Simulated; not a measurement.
# O3Hg3RhNaH3, a composed functional: a self-consistent calculation at fixed positions

Program: an electronic-structure code (development build), plane waves with its own PAW datasets. The cell is a stack of two films. It was generated, and needn't be a real material.

## Input

Lengths are in Å, energies in eV and positions fractional. Keys for the starting density, mixing and convergence are left out.

```yaml
crystal:
  lattice:
    - [3.59459, -0.02998, 0.013789]
    - [-0.87499, -3.434818, -0.039873]
    - [0.050691, 0.139926, 13.386413]
  atoms:
    - { symbol: O, position: [0.017096, 0.898651, 0.049465] }
    - { symbol: O, position: [0.298384, 0.380436, 0.270802] }
    - { symbol: O, position: [0.572432, 0.978882, 0.46247] }
    - { symbol: Hg, position: [0.446923, 0.087977, 0.168611] }
    - { symbol: Hg, position: [0.77488, 0.680773, 0.373965] }
    - { symbol: Hg, position: [0.027614, 0.193008, 0.590451] }
    - { symbol: Rh, position: [0.362162, 0.411925, 0.749721] }
    - { symbol: Na, position: [0.820189, 0.881332, 0.894916] }
    - { symbol: H, position: [0.846646, 0.390015, 0.756423] }
    - { symbol: H, position: [0.332339, 0.412062, 0.89196] }
    - { symbol: H, position: [0.346081, 0.861411, 0.738903] }
kpoints:
  mp_grid: { grid: [5, 5, 2], shift: [0.0, 0.5, 0.5] }
magnetization:
  spin_polarized: false
scf:
  occupations: { method: fermi_dirac, width: 0.0187 }
  lower_state_search: "off"
hamiltonian:
  pseudopotentials: { kind: paw }
  xc: { exchange: rpbe, correlation: pbe }
basis:
  ecutwfc: 420
```

## Result

- Free energy: -51129.1752 eV per cell, -4648.1068 eV per atom (its zero depends on the PAW datasets)
- Energy extrapolated to zero smearing: -51129.1671 eV per cell
- Valence electrons: 107
- k-points at the start of the run: 25
- Spin: not polarised

Electrons near each atom are the smooth valence density's integral over a sphere (radii in Å: O 0.95, Hg 1.40, Rh 1.40, Na 1.40, H 0.66). The spheres may overlap, only waves up to 11 Å⁻¹ are summed, and the values aren't ionic charges.

| Atom | Electrons |
|---|---|
| O 1 | 5.39 |
| O 2 | 5.63 |
| O 3 | 5.63 |
| Hg 4 | 18.77 |
| Hg 5 | 18.82 |
| Hg 6 | 18.54 |
| Rh 7 | 16.42 |
| Na 8 | 8.40 |
| H 9 | 0.66 |
| H 10 | 0.59 |
| H 11 | 0.70 |

Long-wave Fourier components of the smooth valence density, as its integral over the cell times exp(-iG·r), in electrons:

| h k l | d, Å | Re | Im |
|---|---|---|---|
| 0 0 1 | 13.384 | -13.7 | -4.88 |
| 0 0 2 | 6.692 | -12.7 | -4.15 |
| 0 0 3 | 4.461 | -4.33 | -5.08 |
| 1 0 0 | 3.491 | -3.27 | 0.27 |
| 0 1 0 | 3.441 | 10.2 | -9.19 |
| 1 0 1 | 3.380 | 0.23 | 4.95 |
| 1 0 -1 | 3.376 | -16.3 | -18.9 |
| 0 1 -1 | 3.350 | -1.92 | 14.0 |
| 0 0 4 | 3.346 | -13.8 | 2.03 |
| 0 1 1 | 3.316 | 19.0 | -4.90 |
| 1 0 2 | 3.098 | -3.04 | 14.9 |
| 1 0 -2 | 3.092 | 44.3 | 17.9 |
| 0 1 -2 | 3.087 | 46.9 | 26.1 |
| 0 1 2 | 3.034 | -12.9 | -4.62 |

This state isn't known to be the ground state.
